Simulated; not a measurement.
# Cs2Y2Zn2Te6, a composed functional: a self-consistent calculation at fixed positions

Program: an electronic-structure code (development build), plane waves with its own PAW datasets. The cell is a known structure type with other elements put in, at an estimated volume, with no exact symmetry. It was generated, and needn't be a real material.

## Input

Lengths are in Å, energies in eV and positions fractional. Keys for the starting density, mixing and convergence are left out.

```yaml
crystal:
  lattice:
    - [4.37952064, -0.00257802, -0.01690034]
    - [2.1946709, -8.31898763, 0.02608485]
    - [0.04473423, 0.04798636, -11.59610636]
  atoms:
    - { symbol: Cs, position: [0.75214, 0.510496, 0.767289] }
    - { symbol: Cs, position: [0.245389, 0.468505, 0.254868] }
    - { symbol: "Y", position: [0.004009, 0.965107, 0.983775] }
    - { symbol: "Y", position: [0.982504, 0.991499, 0.507285] }
    - { symbol: Zn, position: [0.480355, 0.073582, 0.75559] }
    - { symbol: Zn, position: [0.55562, 0.881649, 0.250365] }
    - { symbol: Te, position: [0.400459, 0.218465, 0.92917] }
    - { symbol: Te, position: [0.617505, 0.79628, 0.424207] }
    - { symbol: Te, position: [0.643829, 0.726742, 0.063901] }
    - { symbol: Te, position: [0.406808, 0.231633, 0.547079] }
    - { symbol: Te, position: [0.1205, 0.885353, 0.77217] }
    - { symbol: Te, position: [0.959836, 0.122117, 0.239872] }
kpoints:
  mp_grid: { grid: [4, 2, 2], shift: [0.5, 0.0, 0.5] }
magnetization:
  spin_polarized: false
scf:
  occupations: { method: gaussian, width: 0.0717 }
  lower_state_search: "off"
hamiltonian:
  pseudopotentials: { kind: paw }
  xc:
    exchange: { pbe: { weight: 1.0, kappa: 0.624, mu: 0.1725 } }
    correlation: pbe
basis:
  ecutwfc: 420
```

## Result

- Free energy: -67085.5432 eV per cell, -5590.4619 eV per atom (its zero depends on the PAW datasets)
- Energy extrapolated to zero smearing: -67085.5432 eV per cell
- Valence electrons: 160
- k-points at the start of the run: 8
- Spin: not polarised

Electrons near each atom are the smooth valence density's integral over a sphere (radii in Å: Cs 1.40, Y 1.40, Zn 1.40, Te 1.40). The spheres may overlap, only waves up to 11 Å⁻¹ are summed, and the values aren't ionic charges.

| Atom | Electrons |
|---|---|
| Cs 1 | 6.68 |
| Cs 2 | 6.69 |
| Y 3 | 8.95 |
| Y 4 | 8.88 |
| Zn 5 | 11.46 |
| Zn 6 | 11.62 |
| Te 7 | 14.29 |
| Te 8 | 14.52 |
| Te 9 | 14.24 |
| Te 10 | 14.18 |
| Te 11 | 14.38 |
| Te 12 | 14.13 |

Long-wave Fourier components of the smooth valence density, as its integral over the cell times exp(-iG·r), in electrons:

| h k l | d, Å | Re | Im |
|---|---|---|---|
| 0 0 1 | 11.595 | 3.77 | -0.70 |
| 0 1 0 | 8.318 | 51.1 | 3.22 |
| 0 1 -1 | 6.785 | -15.9 | -0.06 |
| 0 1 1 | 6.732 | 10.2 | 7.76 |
| 0 0 2 | 5.798 | -6.27 | 9.86 |
| 0 1 -2 | 4.775 | -3.56 | -8.28 |
| 0 1 2 | 4.738 | -7.03 | 5.59 |
| 1 1 0 | 4.236 | -18.4 | -2.00 |
| 1 0 0 | 4.234 | -20.2 | 1.40 |
| 0 2 0 | 4.159 | -12.7 | 2.50 |
| 1 0 1 | 3.989 | 21.4 | -2.42 |
| 1 1 1 | 3.986 | -12.3 | 0.18 |
| 1 1 -1 | 3.972 | 18.1 | -9.25 |
| 1 0 -1 | 3.965 | -14.5 | 2.76 |

This state isn't known to be the ground state.
